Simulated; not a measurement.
# O7As2Ni2, a composed functional: a self-consistent calculation at fixed positions

Program: an electronic-structure code (development build), plane waves with its own PAW datasets. The cell is a known structure type with other elements put in, at an estimated volume. It was generated, and needn't be a real material.

## Input

Lengths are in Å, energies in eV and positions fractional. Keys for the starting density, mixing and convergence are left out.

```yaml
crystal:
  lattice:
    - [3.24902951, 4.19797898, 0.0]
    - [3.24902951, -4.19797898, 0.0]
    - [1.12720243, 0.0, -4.56164879]
  atoms:
    - { symbol: O, position: [0.395, 0.065, 0.292] }
    - { symbol: O, position: [0.935, 0.605, 0.708] }
    - { symbol: O, position: [0.605, 0.935, 0.708] }
    - { symbol: O, position: [0.065, 0.395, 0.292] }
    - { symbol: As, position: [0.23, 0.23, 0.108] }
    - { symbol: As, position: [0.77, 0.77, 0.892] }
    - { symbol: O, position: [0.406, 0.406, 0.761] }
    - { symbol: O, position: [0.594, 0.594, 0.239] }
    - { symbol: O, position: [0.0, 0.0, 0.0] }
    - { symbol: Ni, position: [0.303, 0.697, 0.5] }
    - { symbol: Ni, position: [0.697, 0.303, 0.5] }
kpoints:
  mp_grid: { grid: [4, 4, 4], shift: [0.0, 0.0, 0.0] }
magnetization:
  spin_polarized: false
scf:
  occupations: { method: fermi_dirac, width: 0.0115 }
  lower_state_search: "off"
hamiltonian:
  pseudopotentials: { kind: paw }
  xc: { exchange: r2scan, correlation: pbesol }
basis:
  ecutwfc: 500
```

## Result

- Free energy: -25422.2165 eV per cell, -2311.1106 eV per atom (its zero depends on the PAW datasets)
- Energy extrapolated to zero smearing: -25422.2144 eV per cell
- Valence electrons: 108
- k-points at the start of the run: 24
- Spin: not polarised

Electrons near each atom are the smooth valence density's integral over a sphere (radii in Å: O 0.95, As 1.40, Ni 1.38). The spheres may overlap, only waves up to 11 Å⁻¹ are summed, and the values aren't ionic charges.

| Atom | Electrons |
|---|---|
| O 1 | 5.89 |
| O 2 | 5.89 |
| O 3 | 5.89 |
| O 4 | 5.89 |
| As 5 | 16.97 |
| As 6 | 16.97 |
| O 7 | 5.79 |
| O 8 | 5.79 |
| O 9 | 6.02 |
| Ni 10 | 17.65 |
| Ni 11 | 17.65 |

Long-wave Fourier components of the smooth valence density, as its integral over the cell times exp(-iG·r), in electrons:

| h k l | d, Å | Re | Im |
|---|---|---|---|
| 0 1 0 | 5.043 | -9.54 | 0.00 |
| 1 0 0 | 5.043 | -9.54 | 0.00 |
| 0 0 1 | 4.562 | -12.0 | 0.00 |
| 1 -1 0 | 4.198 | 4.70 | 0.00 |
| 0 1 1 | 3.761 | -2.04 | 0.00 |
| 1 0 1 | 3.761 | -2.04 | 0.00 |
| 1 1 0 | 3.154 | -1.76 | 0.00 |
| 0 1 -1 | 3.100 | 30.9 | 0.00 |
| 1 0 -1 | 3.100 | 30.9 | 0.00 |
| 1 -1 1 | 3.089 | 44.4 | 0.00 |
| 1 -1 -1 | 3.089 | 44.4 | 0.00 |
| 1 1 1 | 2.946 | -47.4 | 0.00 |
| 1 -2 0 | 2.558 | 18.5 | 0.00 |
| 2 -1 0 | 2.558 | 18.5 | 0.00 |

This state isn't known to be the ground state.
